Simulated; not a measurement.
# TiB2, a composed functional: a self-consistent calculation at fixed positions

Program: an electronic-structure code (development build), plane waves with its own PAW datasets. The cell matches entry 2002800 of the Crystallography Open Database, at 0.998 times its volume per atom.

## Input

Lengths are in Å, energies in eV and positions fractional. Keys for the starting density, mixing and convergence are left out.

```yaml
crystal:
  lattice:
    - [3.02869291, 0.0, 0.0]
    - [-1.51434645, 2.622922, 0.0]
    - [0.0, 0.0, 3.23523558]
  atoms:
    - { symbol: Ti, position: [0.0, 0.0, 0.0], spin: 1.0 }
    - { symbol: B, position: [0.3333, 0.6667, 0.5] }
    - { symbol: B, position: [0.6666, 0.3333, 0.5] }
kpoints:
  mp_grid: { grid: [4, 4, 3], shift: [0, 0, 0] }
magnetization:
  spin_polarized: true
scf:
  occupations: { method: fermi_dirac }
hamiltonian:
  pseudopotentials: { kind: paw }
  xc:
    exchange: pbe
    correlation: pbe
    exx: { coeff: 0.309, omega: 0.172 }
basis:
  ecutwfc: 420
```

## Result

The hybrid ran on the mesh above. Its free energy and density were then corrected to a 7×7×6 mesh, by adding the change that a PBE run showed between the two meshes.

- Free energy: -2814.5181 eV per cell, -938.1727 eV per atom (its zero depends on the PAW datasets)
- Valence electrons: 18
- k-points at the start of the run: 14
- Spin: collinear
- Total spin moment of the cell: about -0.1 μB

Electrons near each atom are the smooth valence density's integral over a sphere (radii in Å: Ti 1.40, B 1.15). The spheres may overlap, only waves up to 11 Å⁻¹ are summed, and the values aren't ionic charges. The spin moments are the program's own, from other spheres that don't overlap.

| Atom | Electrons | Spin moment, μB |
|---|---|---|
| Ti 1 | 11.38 | -0.05 |
| B 2 | 3.46 | 0.00 |
| B 3 | 3.46 | 0.00 |

Long-wave Fourier components of the smooth valence density, as its integral over the cell times exp(-iG·r), in electrons:

| h k l | d, Å | Re | Im |
|---|---|---|---|
| 0 0 1 | 3.235 | 4.58 | 0.00 |
| 1 0 0 | 2.623 | 5.27 | 0.00 |
| 1 -1 0 | 2.623 | 5.27 | 0.00 |
| 0 1 0 | 2.623 | 5.27 | 0.00 |
| 1 0 1 | 2.037 | 5.42 | 0.00 |
| 1 0 -1 | 2.037 | 5.42 | 0.00 |
| 1 -1 1 | 2.037 | 5.42 | 0.00 |
| 1 -1 -1 | 2.037 | 5.42 | 0.00 |
| 0 1 1 | 2.037 | 5.42 | 0.00 |
| 0 1 -1 | 2.037 | 5.42 | 0.00 |
| 0 0 2 | 1.618 | 3.76 | 0.00 |
| 2 -1 0 | 1.514 | 3.09 | 0.00 |
| 1 1 0 | 1.514 | 3.09 | 0.00 |
| 1 -2 0 | 1.514 | 3.09 | 0.00 |

This state isn't known to be the ground state.
